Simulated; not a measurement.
# PdSnHf, PBE: a self-consistent calculation at fixed positions

Program: an electronic-structure code (development build), plane waves with its own PAW datasets. The cell is a known structure type with other elements put in, at an estimated volume. It was generated, and needn't be a real material.

## Input

Lengths are in Å, energies in eV and positions fractional. Keys for the starting density, mixing and convergence are left out.

```yaml
crystal:
  lattice:
    - [0.0, 3.104194, 3.104194]
    - [3.104194, 0.0, 3.104194]
    - [3.104194, 3.104194, 0.0]
  atoms:
    - { symbol: Pd, position: [0.5, 0.5, 0.5] }
    - { symbol: Sn, position: [0.0, 0.0, 0.0] }
    - { symbol: Hf, position: [0.25, 0.25, 0.25] }
kpoints:
  mp_grid: { grid: [5, 5, 5], shift: [0.0, 0.0, 0.0] }
magnetization:
  spin_polarized: false
scf:
  occupations: { method: fermi_dirac, width: 0.0401 }
  lower_state_search: "off"
hamiltonian:
  pseudopotentials: { kind: paw }
  xc: pbe
basis:
  ecutwfc: 420
```

## Result

- Free energy: -28718.0221 eV per cell, -9572.6740 eV per atom (its zero depends on the PAW datasets)
- Energy extrapolated to zero smearing: -28718.0172 eV per cell
- Valence electrons: 58
- k-points at the start of the run: 10
- Spin: not polarised

Electrons near each atom are the smooth valence density's integral over a sphere (radii in Å: Pd 1.40, Sn 1.40, Hf 1.40). The spheres may overlap, only waves up to 11 Å⁻¹ are summed, and the values aren't ionic charges.

| Atom | Electrons |
|---|---|
| Pd 1 | 17.46 |
| Sn 2 | 12.64 |
| Hf 3 | 24.34 |

Long-wave Fourier components of the smooth valence density, as its integral over the cell times exp(-iG·r), in electrons:

| h k l | d, Å | Re | Im |
|---|---|---|---|
| 0 0 1 | 3.584 | -3.77 | -19.3 |
| 0 1 0 | 3.584 | -3.77 | -19.3 |
| 1 0 0 | 3.584 | -3.77 | -19.3 |
| 1 1 1 | 3.584 | -3.77 | 19.3 |
| 0 1 1 | 3.104 | 2.56 | 0.00 |
| 1 0 1 | 3.104 | 2.56 | 0.00 |
| 1 1 0 | 3.104 | 2.56 | 0.00 |
| 0 1 -1 | 2.195 | 27.7 | 0.00 |
| 1 0 -1 | 2.195 | 27.7 | 0.00 |
| 1 1 2 | 2.195 | 27.7 | 0.00 |
| 1 -1 0 | 2.195 | 27.7 | 0.00 |
| 1 2 1 | 2.195 | 27.7 | 0.00 |
| 2 1 1 | 2.195 | 27.7 | 0.00 |
| 0 1 2 | 1.872 | -1.90 | 11.1 |

This state isn't known to be the ground state.
